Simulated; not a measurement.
# SnNiTh, HSE06: a self-consistent calculation at fixed positions

Program: an electronic-structure code (development build), plane waves with its own PAW datasets. The cell matches entry 1523357 of the Crystallography Open Database, at 1.029 times its volume per atom.

## Input

Lengths are in Å, energies in eV and positions fractional. Keys for the starting density, mixing and convergence are left out.

```yaml
crystal:
  lattice:
    - [0.0, 3.30378, 3.30378]
    - [3.30378, 0.0, 3.30378]
    - [3.30378, 3.30378, 0.0]
  atoms:
    - { symbol: Sn, position: [0.0, 0.0, 0.0] }
    - { symbol: Ni, position: [0.25, 0.25, 0.25], spin: 2.0 }
    - { symbol: Th, position: [0.5, 0.5, 0.5] }
kpoints:
  mp_grid: { grid: [3, 3, 3], shift: [0, 0, 0] }
magnetization:
  spin_polarized: true
scf:
  occupations: { method: fermi_dirac }
hamiltonian:
  pseudopotentials: { kind: paw }
  xc: hse06
basis:
  ecutwfc: 420
```

## Result

The hybrid ran on the mesh above. Its free energy and density were then corrected to a 5×5×5 mesh, by adding the change that a PBE run showed between the two meshes.

- Free energy: -25104.3551 eV per cell, -8368.1184 eV per atom (its zero depends on the PAW datasets)
- Valence electrons: 44
- k-points at the start of the run: 4
- Spin: collinear, with every site's spin moment under 0.01 μB

Electrons near each atom are the smooth valence density's integral over a sphere (radii in Å: Sn 1.40, Ni 1.38, Th 1.40). The spheres may overlap, only waves up to 11 Å⁻¹ are summed, and the values aren't ionic charges.

| Atom | Electrons |
|---|---|
| Sn 1 | 12.34 |
| Ni 2 | 17.80 |
| Th 3 | 8.45 |

Long-wave Fourier components of the smooth valence density, as the integral over the cell of the density times exp(-iG·r), in electrons:

| h k l | d, Å | Re | Im |
|---|---|---|---|
| 0 0 1 | 3.815 | 4.16 | -15.2 |
| 0 1 0 | 3.815 | 4.16 | -15.2 |
| 1 0 0 | 3.815 | 4.16 | -15.2 |
| 1 1 1 | 3.815 | 4.16 | 15.2 |
| 0 1 1 | 3.304 | -0.97 | 0.00 |
| 1 0 1 | 3.304 | -0.97 | 0.00 |
| 1 1 0 | 3.304 | -0.97 | 0.00 |
| 0 1 -1 | 2.336 | 20.0 | 0.00 |
| 1 0 -1 | 2.336 | 20.0 | 0.00 |
| 1 1 2 | 2.336 | 20.0 | 0.00 |
| 1 2 1 | 2.336 | 20.0 | 0.00 |
| 1 -1 0 | 2.336 | 20.0 | 0.00 |
| 2 1 1 | 2.336 | 20.0 | 0.00 |
| 0 1 2 | 1.992 | 4.14 | 10.4 |

This state isn't known to be the ground state.
